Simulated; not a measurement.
# Pb2NdRb, r2SCAN: a self-consistent calculation at fixed positions

Program: an electronic-structure code (development build), plane waves with its own PAW datasets. The cell is a known structure type with other elements put in, then strained and with its atoms displaced. It was generated, and needn't be a real material.

## Input

Lengths are in Å, energies in eV and positions fractional. Keys for the starting density, mixing and convergence are left out.

```yaml
crystal:
  lattice:
    - [4.504196, -0.14074, 0.131288]
    - [-2.373983, 4.152783, -0.034511]
    - [-2.051308, 1.497281, 8.325193]
  atoms:
    - { symbol: Pb, position: [0.259683, 0.721, 0.789623] }
    - { symbol: Pb, position: [0.71939, 0.262779, 0.196035] }
    - { symbol: Nd, position: [0.99944, 0.984515, 0.004375] }
    - { symbol: Rb, position: [0.513192, 0.493839, 0.511377] }
kpoints:
  mp_grid: { grid: [5, 5, 2], shift: [0.5, 0.0, 0.5] }
magnetization:
  spin_polarized: false
scf:
  occupations: { method: gaussian, width: 0.0102 }
  lower_state_search: standard
hamiltonian:
  pseudopotentials: { kind: paw }
  xc: r2scan
basis:
  ecutwfc: 500
```

## Result

- Free energy: -34462.1712 eV per cell, -8615.5428 eV per atom (its zero depends on the PAW datasets)
- Energy extrapolated to zero smearing: -34462.1706 eV per cell
- Valence electrons: 51
- k-points at the start of the run: 25
- Spin: not polarised

Electrons near each atom are the smooth valence density's integral over a sphere (radii in Å: Pb 1.40, Nd 1.40, Rb 1.40). The spheres may overlap, only waves up to 11 Å⁻¹ are summed, and the values aren't ionic charges.

| Atom | Electrons |
|---|---|
| Pb 1 | 12.10 |
| Pb 2 | 12.13 |
| Nd 3 | 11.54 |
| Rb 4 | 7.48 |

Long-wave Fourier components of the smooth valence density, as its integral over the cell times exp(-iG·r), in electrons:

| h k l | d, Å | Re | Im |
|---|---|---|---|
| 0 0 1 | 8.369 | 12.0 | 0.56 |
| 0 0 2 | 4.184 | -1.76 | -2.81 |
| 0 1 0 | 4.012 | 0.55 | 0.50 |
| 1 -1 -1 | 3.963 | 2.36 | -0.29 |
| 0 1 1 | 3.898 | -4.54 | -1.36 |
| 1 -1 0 | 3.897 | -4.32 | -1.73 |
| 1 0 0 | 3.825 | 0.66 | 0.31 |
| 1 0 -1 | 3.610 | -4.51 | -0.19 |
| 0 1 -1 | 3.390 | 27.5 | 1.52 |
| 1 0 1 | 3.362 | 27.2 | 0.80 |
| 1 -1 -2 | 3.332 | 27.6 | -1.39 |
| 1 -1 1 | 3.218 | -5.84 | -0.49 |
| 0 1 2 | 3.193 | -4.44 | -0.23 |
| 1 0 -2 | 2.965 | -4.32 | 0.30 |

This state isn't known to be the ground state.
